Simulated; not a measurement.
# DyCl2, PBE: a self-consistent calculation at fixed positions

Program: an electronic-structure code (development build), plane waves with its own PAW datasets. The system is an isolated atom, molecule or cluster in a periodic box.

## Input

Lengths are in Å, energies in eV and positions fractional. Keys for the starting density, mixing and convergence are left out.

```yaml
crystal:
  lattice:
    - [15.144237, 0.0, 0.0]
    - [0.0, 12.266998, 0.0]
    - [0.0, 0.0, 11.60803]
  atoms:
    - { symbol: Dy, position: [0.492237469, 0.437363023, 0.537808598] }
    - { symbol: Cl, position: [0.645731151, 0.537422067, 0.520137052] }
    - { symbol: Cl, position: [0.354268849, 0.562636977, 0.462191402] }
kpoints:
  mp_grid: { grid: [1, 1, 1], shift: [0.0, 0.0, 0.0] }
magnetization:
  spin_polarized: false
scf:
  occupations: { method: fermi_dirac }
  lower_state_search: "off"
hamiltonian:
  pseudopotentials: { kind: paw }
  xc: pbe
basis:
  ecutwfc: 420
```

## Result

- Free energy: -12764.6112 eV per cell, -4254.8704 eV per atom (its zero depends on the PAW datasets)
- Energy extrapolated to zero smearing: -12764.1904 eV per cell
- Valence electrons: 34
- k-points at the start of the run: 1
- Spin: not polarised

Electrons near each atom are the smooth valence density's integral over a sphere (radii in Å: Dy 1.40, Cl 1.28). The spheres may overlap, only waves up to 11 Å⁻¹ are summed, and the values aren't ionic charges.

| Atom | Electrons |
|---|---|
| Dy 1 | 17.85 |
| Cl 2 | 6.17 |
| Cl 3 | 6.15 |

Long-wave Fourier components of the smooth valence density, as its integral over the cell times exp(-iG·r), in electrons:

| h k l | d, Å | Re | Im |
|---|---|---|---|
| 1 0 0 | 15.144 | -27.5 | -0.92 |
| 0 1 0 | 12.267 | -30.7 | -2.63 |
| 0 0 1 | 11.608 | -31.9 | 3.54 |
| 1 1 0 | 9.532 | 25.3 | 4.81 |
| 1 -1 0 | 9.532 | 24.3 | -3.69 |
| 1 0 1 | 9.213 | 24.1 | -2.99 |
| 1 0 -1 | 9.213 | 27.6 | 4.53 |
| 0 1 1 | 8.431 | 30.8 | -0.67 |
| 0 1 -1 | 8.431 | 26.8 | 5.81 |
| 2 0 0 | 7.572 | 14.1 | 1.70 |
| 1 1 1 | 7.367 | -24.0 | -1.78 |
| 1 1 -1 | 7.367 | -23.6 | -7.27 |
| 1 -1 1 | 7.367 | -19.5 | 7.72 |
| 1 -1 -1 | 7.367 | -26.3 | -0.47 |

This state isn't known to be the ground state.
